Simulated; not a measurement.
# Bi2O9PbNb2, a composed functional: a self-consistent calculation at fixed positions

Program: an electronic-structure code (development build), plane waves with its own PAW datasets. The cell is disordered. It was generated, and needn't be a real material.

## Input

Lengths are in Å, energies in eV and positions fractional. Keys for the starting density, mixing and convergence are left out.

```yaml
crystal:
  lattice:
    - [5.531846, 0.411102, 0.083966]
    - [0.314532, 5.699356, 0.879542]
    - [0.753755, -1.136989, 6.492592]
  atoms:
    - { symbol: Bi, position: [0.470963, 0.912505, 0.333885] }
    - { symbol: Bi, position: [0.622478, 0.395038, 0.396761] }
    - { symbol: O, position: [0.441431, 0.136539, 0.022983] }
    - { symbol: O, position: [0.577203, 0.421553, 0.033847] }
    - { symbol: Pb, position: [0.003856, 0.694492, 0.518783] }
    - { symbol: O, position: [0.818095, 0.833767, 0.002378] }
    - { symbol: O, position: [0.900211, 0.266438, 0.647901] }
    - { symbol: Nb, position: [0.456364, 0.732316, 0.780215] }
    - { symbol: Nb, position: [0.04768, 0.411697, 0.977483] }
    - { symbol: O, position: [0.054523, 0.008297, 0.780676] }
    - { symbol: O, position: [0.708409, 0.073953, 0.814805] }
    - { symbol: O, position: [0.030093, 0.045683, 0.311624] }
    - { symbol: O, position: [0.218787, 0.30106, 0.316481] }
    - { symbol: O, position: [0.43, 0.252197, 0.720564] }
kpoints:
  mp_grid: { grid: [4, 3, 3], shift: [0.0, 0.0, 0.5] }
magnetization:
  spin_polarized: false
scf:
  occupations: { method: fermi_dirac }
  lower_state_search: "off"
hamiltonian:
  pseudopotentials: { kind: paw }
  xc: { exchange: { rpw86: 0.7, slater: 0.3 }, correlation: lda }
basis:
  ecutwfc: 420
```

## Result

- Free energy: -51095.7601 eV per cell, -3649.6971 eV per atom (its zero depends on the PAW datasets)
- Energy extrapolated to zero smearing: -51095.5797 eV per cell
- Valence electrons: 124
- k-points at the start of the run: 19
- Spin: not polarised

Electrons near each atom are the smooth valence density's integral over a sphere (radii in Å: Bi 1.40, O 0.95, Pb 1.40, Nb 1.40). The spheres may overlap, only waves up to 11 Å⁻¹ are summed, and the values aren't ionic charges.

| Atom | Electrons |
|---|---|
| Bi 1 | 12.71 |
| Bi 2 | 12.77 |
| O 3 | 5.38 |
| O 4 | 5.43 |
| Pb 5 | 11.98 |
| O 6 | 5.36 |
| O 7 | 5.41 |
| Nb 8 | 10.84 |
| Nb 9 | 10.63 |
| O 10 | 5.38 |
| O 11 | 5.28 |
| O 12 | 5.40 |
| O 13 | 5.45 |
| O 14 | 5.40 |

Long-wave Fourier components of the smooth valence density, as its integral over the cell times exp(-iG·r), in electrons:

| h k l | d, Å | Re | Im |
|---|---|---|---|
| 0 0 1 | 6.587 | -4.29 | 3.31 |
| 0 1 0 | 5.724 | 1.74 | -8.12 |
| 1 0 0 | 5.462 | -7.12 | 3.47 |
| 1 0 1 | 4.473 | -4.89 | 5.90 |
| 0 1 -1 | 4.385 | 4.95 | -6.71 |
| 0 1 1 | 4.259 | -2.48 | -5.13 |
| 1 1 0 | 4.242 | -2.30 | -1.18 |
| 1 0 -1 | 3.980 | 0.10 | -4.96 |
| 1 -1 0 | 3.714 | -1.62 | -4.08 |
| 1 1 1 | 3.686 | -13.9 | 9.58 |
| 1 1 -1 | 3.458 | -5.53 | -4.41 |
| 1 -1 1 | 3.382 | -4.53 | 7.45 |
| 0 0 2 | 3.294 | 0.24 | 20.6 |
| 1 -1 -1 | 3.106 | 12.6 | 13.0 |

This state isn't known to be the ground state.
